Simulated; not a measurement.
# Ru2GdB2, r2SCAN: a self-consistent calculation at fixed positions

Program: an electronic-structure code (development build), plane waves with its own PAW datasets. The cell is a known structure type with other elements put in, then strained and with its atoms displaced. It was generated, and needn't be a real material.

## Input

Lengths are in Å, energies in eV and positions fractional. Keys for the starting density, mixing and convergence are left out.

```yaml
crystal:
  lattice:
    - [0.101583, 3.710713, 0.093559]
    - [3.750943, 0.101583, -0.024875]
    - [1.954931, 1.798319, -4.229293]
  atoms:
    - { symbol: Ru, position: [0.753288, 0.269892, 0.494864] }
    - { symbol: Ru, position: [0.266106, 0.735135, 0.504033] }
    - { symbol: Gd, position: [0.014985, 0.006931, 0.996621] }
    - { symbol: B, position: [0.399125, 0.407724, 0.230144] }
    - { symbol: B, position: [0.6355, 0.624189, 0.759063] }
kpoints:
  mp_grid: { grid: [5, 5, 4], shift: [0.5, 0.5, 0.5] }
magnetization:
  spin_polarized: false
scf:
  occupations: { method: fermi_dirac }
  lower_state_search: standard
hamiltonian:
  pseudopotentials: { kind: paw }
  xc: r2scan
basis:
  ecutwfc: 500
```

## Result

- Free energy: -21433.9200 eV per cell, -4286.7840 eV per atom (its zero depends on the PAW datasets)
- Energy extrapolated to zero smearing: -21433.8312 eV per cell
- Valence electrons: 56
- k-points at the start of the run: 50
- Spin: not polarised

Electrons near each atom are the smooth valence density's integral over a sphere (radii in Å: Ru 1.40, Gd 1.40, B 1.15). The spheres may overlap, only waves up to 11 Å⁻¹ are summed, and the values aren't ionic charges.

| Atom | Electrons |
|---|---|
| Ru 1 | 15.91 |
| Ru 2 | 15.91 |
| Gd 3 | 16.22 |
| B 4 | 3.13 |
| B 5 | 3.15 |

Long-wave Fourier components of the smooth valence density, as its integral over the cell times exp(-iG·r), in electrons:

| h k l | d, Å | Re | Im |
|---|---|---|---|
| 0 0 1 | 4.259 | -10.9 | 0.21 |
| 1 0 0 | 3.461 | 8.37 | -0.79 |
| 0 1 1 | 3.449 | 11.2 | -0.13 |
| 0 1 0 | 3.410 | 6.71 | -0.21 |
| 1 0 1 | 3.334 | 10.5 | -0.74 |
| 1 1 1 | 2.709 | -5.63 | -0.27 |
| 1 -1 0 | 2.564 | -5.17 | 0.27 |
| 1 1 0 | 2.313 | 22.5 | -2.25 |
| 1 0 -1 | 2.311 | 9.14 | -1.07 |
| 0 1 2 | 2.280 | 8.19 | -0.04 |
| 1 1 2 | 2.259 | 21.7 | -1.70 |
| 0 1 -1 | 2.246 | 10.5 | -0.65 |
| 1 -1 -1 | 2.243 | 21.4 | -1.23 |
| 1 0 2 | 2.200 | 7.05 | -0.36 |

This state isn't known to be the ground state.
